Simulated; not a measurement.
# BaO, PBE: a self-consistent calculation at fixed positions

Program: an electronic-structure code (development build), plane waves with its own PAW datasets. The cell is a known structure type with other elements put in, then strained and with its atoms displaced. It was generated, and needn't be a real material.

## Input

Lengths are in Å, energies in eV and positions fractional. Keys for the starting density, mixing and convergence are left out.

```yaml
crystal:
  lattice:
    - [-0.053612, 2.781398, 2.596717]
    - [2.721498, -0.087812, 2.630917]
    - [2.660062, 2.754161, -0.026375]
  atoms:
    - { symbol: Ba, position: [0.11304, 0.889874, 0.94864] }
    - { symbol: O, position: [0.556334, 0.541136, 0.305975] }
kpoints:
  mp_grid: { grid: [6, 6, 6], shift: [0.5, 0.5, 0.5] }
magnetization:
  spin_polarized: false
scf:
  occupations: { method: fermi_dirac }
  lower_state_search: "off"
hamiltonian:
  pseudopotentials: { kind: paw }
  xc: pbe
basis:
  ecutwfc: 420
```

## Result

- Free energy: -6519.1603 eV per cell, -3259.5801 eV per atom (its zero depends on the PAW datasets)
- Energy extrapolated to zero smearing: -6519.1603 eV per cell
- Valence electrons: 16
- k-points at the start of the run: 108
- Spin: not polarised

Electrons near each atom are the smooth valence density's integral over a sphere (radii in Å: Ba 1.40, O 0.95). The spheres may overlap, only waves up to 11 Å⁻¹ are summed, and the values aren't ionic charges.

| Atom | Electrons |
|---|---|
| Ba 1 | 7.57 |
| O 2 | 5.67 |

Long-wave Fourier components of the smooth valence density, as its integral over the cell times exp(-iG·r), in electrons:

| h k l | d, Å | Re | Im |
|---|---|---|---|
| 0 1 0 | 3.204 | -1.62 | 3.71 |
| 1 0 0 | 3.151 | -1.59 | -0.82 |
| 0 0 1 | 3.113 | 1.90 | -3.23 |
| 1 1 1 | 3.073 | -0.38 | -1.58 |
| 1 0 1 | 2.809 | 5.72 | 2.24 |
| 0 1 1 | 2.716 | 3.99 | 5.96 |
| 1 1 0 | 2.627 | 6.06 | -2.47 |
| 1 -1 0 | 1.994 | 3.13 | -1.18 |
| 0 1 -1 | 1.940 | 0.98 | -2.58 |
| 1 1 2 | 1.913 | -0.16 | 3.11 |
| 2 1 1 | 1.898 | 3.27 | 0.43 |
| 1 2 1 | 1.890 | 2.93 | 1.45 |
| 1 0 -1 | 1.886 | 0.30 | -3.27 |
| 1 -1 1 | 1.709 | -0.84 | -2.27 |

This state isn't known to be the ground state.
